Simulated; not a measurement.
# Ir2S4, HSE06: a self-consistent calculation at fixed positions

Program: an electronic-structure code (development build), plane waves with its own PAW datasets. The cell is a known structure type with other elements put in, at an estimated volume. It was generated, and needn't be a real material.

## Input

Lengths are in Å, energies in eV and positions fractional. Keys for the starting density, mixing and convergence are left out.

```yaml
crystal:
  lattice:
    - [3.47788922, 0.0, 0.0]
    - [0.0, 4.66085749, 0.0]
    - [0.0, 0.0, 5.55975825]
  atoms:
    - { symbol: Ir, position: [0.0, 0.0, 0.0], spin: 1.0 }
    - { symbol: Ir, position: [0.5, 0.5, 0.5], spin: 1.0 }
    - { symbol: S, position: [0.0, 0.21, 0.37], spin: 0.0 }
    - { symbol: S, position: [0.5, 0.29, 0.87], spin: 0.0 }
    - { symbol: S, position: [0.0, 0.79, 0.63], spin: 0.0 }
    - { symbol: S, position: [0.5, 0.71, 0.13], spin: 0.0 }
kpoints:
  mp_grid: { grid: [5, 4, 3], shift: [0, 0, 0] }
magnetization:
  spin_polarized: true
scf:
  occupations: { method: methfessel_paxton, width: 0.0266 }
hamiltonian:
  pseudopotentials: { kind: paw }
  xc: hse06
basis:
  ecutwfc: 420
```

## Result

- Free energy: -27485.8545 eV per cell, -4580.9758 eV per atom (its zero depends on the PAW datasets)
- Energy extrapolated to zero smearing: -27485.8544 eV per cell
- Valence electrons: 58
- k-points at the start of the run: 18
- Spin: collinear
- Total spin moment of the cell: about 1.9 μB

Electrons near each atom are the smooth valence density's integral over a sphere (radii in Å: Ir 1.40, S 1.32). The spheres may overlap, only waves up to 11 Å⁻¹ are summed, and the values aren't ionic charges. The spin moments are the program's own, from other spheres that don't overlap.

| Atom | Electrons | Spin moment, μB |
|---|---|---|
| Ir 1 | 16.57 | 0.21 |
| Ir 2 | 16.57 | 0.21 |
| S 3 | 5.73 | 0.26 |
| S 4 | 5.73 | 0.26 |
| S 5 | 5.73 | 0.26 |
| S 6 | 5.73 | 0.26 |

Long-wave Fourier components of the smooth valence density, as its integral over the cell times exp(-iG·r), in electrons:

| h k l | d, Å | Re | Im |
|---|---|---|---|
| 0 1 1 | 3.572 | 20.7 | 0.00 |
| 0 1 -1 | 3.572 | 20.7 | 0.00 |
| 1 0 1 | 2.949 | 12.7 | 0.00 |
| 1 0 -1 | 2.949 | 12.7 | 0.00 |
| 1 1 0 | 2.787 | 20.6 | 0.00 |
| 1 -1 0 | 2.787 | 20.6 | 0.00 |
| 0 0 2 | 2.780 | 17.9 | 0.00 |
| 1 1 1 | 2.492 | -4.91 | 0.00 |
| 1 1 -1 | 2.492 | 4.91 | 0.00 |
| 1 -1 1 | 2.492 | 4.91 | 0.00 |
| 1 -1 -1 | 2.492 | -4.91 | 0.00 |
| 0 1 2 | 2.388 | 5.98 | 0.00 |
| 0 1 -2 | 2.388 | -5.98 | 0.00 |
| 0 2 0 | 2.330 | 9.47 | 0.00 |

This state isn't known to be the ground state.
